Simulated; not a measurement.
# Nb2La3N6, a composed functional: a self-consistent calculation at fixed positions

Program: an electronic-structure code (development build), plane waves with its own PAW datasets. The cell is disordered. It was generated, and needn't be a real material.

## Input

Lengths are in Å, energies in eV and positions fractional. Keys for the starting density, mixing and convergence are left out.

```yaml
crystal:
  lattice:
    - [5.057451, -0.35763, -0.21462]
    - [-1.097281, 7.286309, 1.216853]
    - [0.283583, 0.088998, 5.267229]
  atoms:
    - { symbol: Nb, position: [0.993753, 0.240485, 0.082795] }
    - { symbol: Nb, position: [0.215678, 0.590735, 0.77106] }
    - { symbol: La, position: [0.968207, 0.690185, 0.245079] }
    - { symbol: La, position: [0.586075, 0.331984, 0.672401] }
    - { symbol: La, position: [0.555317, 0.944651, 0.430443] }
    - { symbol: "N", position: [0.458779, 0.605047, 0.367603] }
    - { symbol: "N", position: [0.384553, 0.892362, 0.963] }
    - { symbol: "N", position: [0.201144, 0.40739, 0.382989] }
    - { symbol: "N", position: [0.509959, 0.450911, 0.141485] }
    - { symbol: "N", position: [0.817634, 0.778884, 0.783005] }
    - { symbol: "N", position: [0.079554, 0.008576, 0.39389] }
kpoints:
  mp_grid: { grid: [4, 3, 4], shift: [0.0, 0.0, 0.5] }
magnetization:
  spin_polarized: false
scf:
  occupations: { method: fermi_dirac }
  lower_state_search: "off"
hamiltonian:
  pseudopotentials: { kind: paw }
  xc:
    exchange: { pbe: { weight: 1.0, kappa: 0.487, mu: 0.1374 } }
    correlation: { pbe: { weight: 1.0, beta: 0.0884 } }
basis:
  ecutwfc: 420
```

## Result

- Free energy: -29682.9540 eV per cell, -2698.4504 eV per atom (its zero depends on the PAW datasets)
- Energy extrapolated to zero smearing: -29682.7745 eV per cell
- Valence electrons: 89
- k-points at the start of the run: 24
- Spin: not polarised

Electrons near each atom are the smooth valence density's integral over a sphere (radii in Å: Nb 1.40, La 1.40, N 1.02). The spheres may overlap, only waves up to 11 Å⁻¹ are summed, and the values aren't ionic charges.

| Atom | Electrons |
|---|---|
| Nb 1 | 11.15 |
| Nb 2 | 11.17 |
| La 3 | 8.36 |
| La 4 | 8.28 |
| La 5 | 8.33 |
| N 6 | 4.71 |
| N 7 | 4.41 |
| N 8 | 4.61 |
| N 9 | 4.44 |
| N 10 | 4.36 |
| N 11 | 4.55 |

Long-wave Fourier components of the smooth valence density, as its integral over the cell times exp(-iG·r), in electrons:

| h k l | d, Å | Re | Im |
|---|---|---|---|
| 0 1 0 | 7.166 | -10.9 | 4.71 |
| 0 0 1 | 5.191 | -1.61 | -5.93 |
| 1 0 0 | 4.942 | 1.44 | -7.71 |
| 0 1 1 | 4.612 | -5.38 | -8.59 |
| 1 -1 0 | 4.584 | -1.78 | 9.78 |
| 0 1 -1 | 3.888 | 1.22 | 0.50 |
| 1 1 0 | 3.695 | 3.45 | 4.62 |
| 1 0 1 | 3.672 | 8.78 | -6.39 |
| 0 2 0 | 3.583 | -0.51 | 2.98 |
| 1 -1 -1 | 3.557 | -5.45 | 9.67 |
| 1 0 -1 | 3.493 | 7.13 | 5.00 |
| 1 -1 1 | 3.327 | -0.47 | -5.17 |
| 1 -2 0 | 3.276 | -7.44 | 1.15 |
| 0 2 1 | 3.230 | -10.9 | -3.35 |

This state isn't known to be the ground state.
